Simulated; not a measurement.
# BrHoBi2O4, PBE +U: a self-consistent calculation at fixed positions

Program: an electronic-structure code (development build), plane waves with its own PAW datasets. The cell is a known structure type with other elements put in, then strained and with its atoms displaced. It was generated, and needn't be a real material.

## Input

Lengths are in Å, energies in eV and positions fractional. Keys for the starting density, mixing and convergence are left out.

```yaml
crystal:
  lattice:
    - [3.881268, 0.058168, -0.00936]
    - [0.058168, 3.826948, 0.002021]
    - [-0.022017, 0.004754, 9.29998]
  atoms:
    - { symbol: Br, position: [0.995153, 0.086618, 0.4748] }
    - { symbol: Ho, position: [0.925002, 0.986179, 0.000341] }
    - { symbol: Bi, position: [0.554484, 0.52437, 0.705196] }
    - { symbol: Bi, position: [0.461864, 0.53881, 0.276262] }
    - { symbol: O, position: [0.560275, 0.01797, 0.822437] }
    - { symbol: O, position: [0.011284, 0.600113, 0.828197] }
    - { symbol: O, position: [0.526836, 0.973922, 0.157081] }
    - { symbol: O, position: [0.921947, 0.519581, 0.151367] }
kpoints:
  mp_grid: { grid: [5, 5, 2], shift: [0.0, 0.5, 0.0] }
magnetization:
  spin_polarized: true
scf:
  occupations: { method: gaussian, width: 0.0112 }
hamiltonian:
  pseudopotentials: { kind: paw }
  xc: pbe
  hubbard:
    projectors: all-electron-ortho-atomic
    sites: [{ species: Ho, l: f, u_eff: 6.02 }]
basis:
  ecutwfc: 420
```

## Result

- Free energy: -41168.3080 eV per cell, -5146.0385 eV per atom (its zero depends on the PAW datasets)
- Energy extrapolated to zero smearing: -41168.3080 eV per cell
- Valence electrons: 82
- k-points at the start of the run: 26
- Spin: collinear
- Total spin moment of the cell: about 4.0 μB

Electrons near each atom are the smooth valence density's integral over a sphere (radii in Å: Br 1.40, Ho 1.40, Bi 1.40, O 0.95). The spheres may overlap, only waves up to 11 Å⁻¹ are summed, and the values aren't ionic charges. The spin moments are the program's own, from other spheres that don't overlap.

| Atom | Electrons | Spin moment, μB |
|---|---|---|
| Br 1 | 6.11 | 0.00 |
| Ho 2 | 18.98 | 3.91 |
| Bi 3 | 12.78 | 0.00 |
| Bi 4 | 12.86 | 0.00 |
| O 5 | 5.71 | 0.00 |
| O 6 | 5.69 | 0.00 |
| O 7 | 5.76 | 0.00 |
| O 8 | 5.71 | 0.00 |

Eigenvalues of the Hubbard occupation matrices (spin up; spin down):

- Ho 2 4f: 1.00 1.00 1.00 1.00 1.00 1.00 1.00; 0.01 0.01 0.02 0.02 1.00 1.00 1.00

Long-wave Fourier components of the smooth valence density, as its integral over the cell times exp(-iG·r), in electrons:

| h k l | d, Å | Re | Im |
|---|---|---|---|
| 0 0 1 | 9.300 | 19.3 | -0.62 |
| 0 0 2 | 4.650 | -8.43 | -2.14 |
| 1 0 0 | 3.880 | -0.74 | 12.9 |
| 0 1 0 | 3.826 | 0.94 | 6.86 |
| 1 0 -1 | 3.587 | 17.6 | 8.06 |
| 1 0 1 | 3.575 | 9.97 | 9.28 |
| 0 1 1 | 3.539 | 15.5 | 4.75 |
| 0 1 -1 | 3.537 | 16.2 | 4.00 |
| 0 0 3 | 3.100 | 2.76 | -3.29 |
| 1 0 -2 | 2.986 | 24.8 | 0.83 |
| 1 0 2 | 2.972 | 32.1 | 6.97 |
| 0 1 2 | 2.956 | 27.9 | -1.59 |
| 0 1 -2 | 2.953 | 28.0 | -7.51 |
| 1 1 0 | 2.766 | 11.0 | 5.45 |

This state isn't known to be the ground state. An open f shell has many self-consistent states, and a run often ends in a higher one.
